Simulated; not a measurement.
# Sb2Zn2, PBE0: a self-consistent calculation at fixed positions

Program: an electronic-structure code (development build), plane waves with its own PAW datasets. The cell is a known structure type with other elements put in, then strained and with its atoms displaced. It was generated, and needn't be a real material.

## Input

Lengths are in Å, energies in eV and positions fractional. Keys for the starting density, mixing and convergence are left out.

```yaml
crystal:
  lattice:
    - [2.170933, 3.762682, -0.003049]
    - [-2.173461, 3.764142, -0.001166]
    - [-0.003035, -0.003924, 7.001626]
  atoms:
    - { symbol: Sb, position: [0.362888, 0.366657, 0.40728] }
    - { symbol: Sb, position: [0.686709, 0.64864, 0.916346] }
    - { symbol: Zn, position: [0.32307, 0.349854, 0.988153] }
    - { symbol: Zn, position: [0.692971, 0.661009, 0.478191] }
kpoints:
  mp_grid: { grid: [3, 3, 2], shift: [0, 0, 0] }
magnetization:
  spin_polarized: false
scf:
  occupations: { method: gaussian, width: 0.0199 }
hamiltonian:
  pseudopotentials: { kind: paw }
  xc: pbe0
basis:
  ecutwfc: 420
```

## Result

The hybrid ran on the mesh above. Its free energy and density were then corrected to a 5×5×3 mesh, by adding the change that a PBE run showed between the two meshes.

- Free energy: -19612.7629 eV per cell, -4903.1907 eV per atom (its zero depends on the PAW datasets)
- Valence electrons: 54
- k-points at the start of the run: 10
- Spin: not polarised

Electrons near each atom are the smooth valence density's integral over a sphere (radii in Å: Sb 1.40, Zn 1.40). The spheres may overlap, only waves up to 11 Å⁻¹ are summed, and the values aren't ionic charges.

| Atom | Electrons |
|---|---|
| Sb 1 | 13.15 |
| Sb 2 | 13.14 |
| Zn 3 | 11.36 |
| Zn 4 | 11.35 |

Long-wave Fourier components of the smooth valence density, as its integral over the cell times exp(-iG·r), in electrons:

| h k l | d, Å | Re | Im |
|---|---|---|---|
| 0 0 1 | 7.002 | 0.48 | -1.33 |
| 0 1 0 | 3.764 | -23.6 | 0.97 |
| 1 1 0 | 3.763 | -16.7 | 2.23 |
| 1 0 0 | 3.761 | -18.2 | 2.04 |
| 0 0 2 | 3.501 | 26.7 | 21.7 |
| 1 1 -1 | 3.316 | -9.78 | 1.13 |
| 1 0 -1 | 3.315 | 7.84 | -4.18 |
| 0 1 1 | 3.315 | -6.31 | -1.08 |
| 0 1 -1 | 3.315 | 6.09 | -2.94 |
| 1 1 1 | 3.313 | 5.78 | -1.56 |
| 1 0 1 | 3.312 | -5.49 | -0.77 |
| 1 1 -2 | 2.565 | -9.78 | 6.73 |
| 1 0 -2 | 2.564 | -7.71 | 9.80 |
| 0 1 2 | 2.564 | -13.7 | -9.58 |

This state isn't known to be the ground state.
